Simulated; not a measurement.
# O4TbBi2I, PBE: a self-consistent calculation at fixed positions

Program: an electronic-structure code (development build), plane waves with its own PAW datasets. The cell is strained, with displaced atoms. It was generated, and needn't be a real material.

## Input

Lengths are in Å, energies in eV and positions fractional. Keys for the starting density, mixing and convergence are left out.

```yaml
crystal:
  lattice:
    - [3.882467, -0.0051, 0.081438]
    - [-0.0051, 3.956374, -0.073715]
    - [0.199215, -0.180322, 9.590868]
  atoms:
    - { symbol: O, position: [0.505865, 0.991151, 0.881606] }
    - { symbol: O, position: [0.029721, 0.505707, 0.85392] }
    - { symbol: O, position: [0.491259, 0.029293, 0.15589] }
    - { symbol: O, position: [0.044629, 0.500856, 0.151838] }
    - { symbol: Tb, position: [0.961437, 0.016982, 0.00614] }
    - { symbol: Bi, position: [0.534301, 0.496806, 0.736139] }
    - { symbol: Bi, position: [0.525993, 0.520588, 0.263317] }
    - { symbol: I, position: [0.026879, 0.000195, 0.49728] }
kpoints:
  mp_grid: { grid: [5, 5, 2], shift: [0.5, 0.5, 0.5] }
magnetization:
  spin_polarized: false
scf:
  occupations: { method: gaussian, width: 0.0312 }
  lower_state_search: "off"
hamiltonian:
  pseudopotentials: { kind: paw }
  xc: pbe
basis:
  ecutwfc: 420
```

## Result

- Free energy: -44517.7285 eV per cell, -5564.7161 eV per atom (its zero depends on the PAW datasets)
- Energy extrapolated to zero smearing: -44517.7284 eV per cell
- Valence electrons: 90
- k-points at the start of the run: 25
- Spin: not polarised

Electrons near each atom are the smooth valence density's integral over a sphere (radii in Å: O 0.95, Tb 1.40, Bi 1.40, I 1.40). The spheres may overlap, only waves up to 11 Å⁻¹ are summed, and the values aren't ionic charges.

| Atom | Electrons |
|---|---|
| O 1 | 5.64 |
| O 2 | 5.65 |
| O 3 | 5.68 |
| O 4 | 5.68 |
| Tb 5 | 16.92 |
| Bi 6 | 12.63 |
| Bi 7 | 12.78 |
| I 8 | 15.12 |

Long-wave Fourier components of the smooth valence density, as its integral over the cell times exp(-iG·r), in electrons:

| h k l | d, Å | Re | Im |
|---|---|---|---|
| 0 0 1 | 9.580 | 14.0 | -2.00 |
| 0 0 2 | 4.790 | 1.87 | -0.24 |
| 0 1 0 | 3.954 | 6.38 | -0.85 |
| 1 0 0 | 3.880 | 5.95 | 2.43 |
| 0 1 -1 | 3.704 | 3.34 | -0.30 |
| 1 0 1 | 3.650 | 1.11 | 3.59 |
| 0 1 1 | 3.608 | 3.87 | -3.02 |
| 1 0 -1 | 3.545 | 3.35 | 3.18 |
| 0 0 3 | 3.193 | -10.6 | 1.36 |
| 0 1 -2 | 3.107 | 41.1 | -1.64 |
| 1 0 2 | 3.078 | 35.5 | -1.84 |
| 0 1 2 | 2.995 | 36.9 | -2.02 |
| 1 0 -2 | 2.955 | 35.0 | -0.41 |
| 1 -1 0 | 2.771 | 16.9 | 1.44 |

This state isn't known to be the ground state.
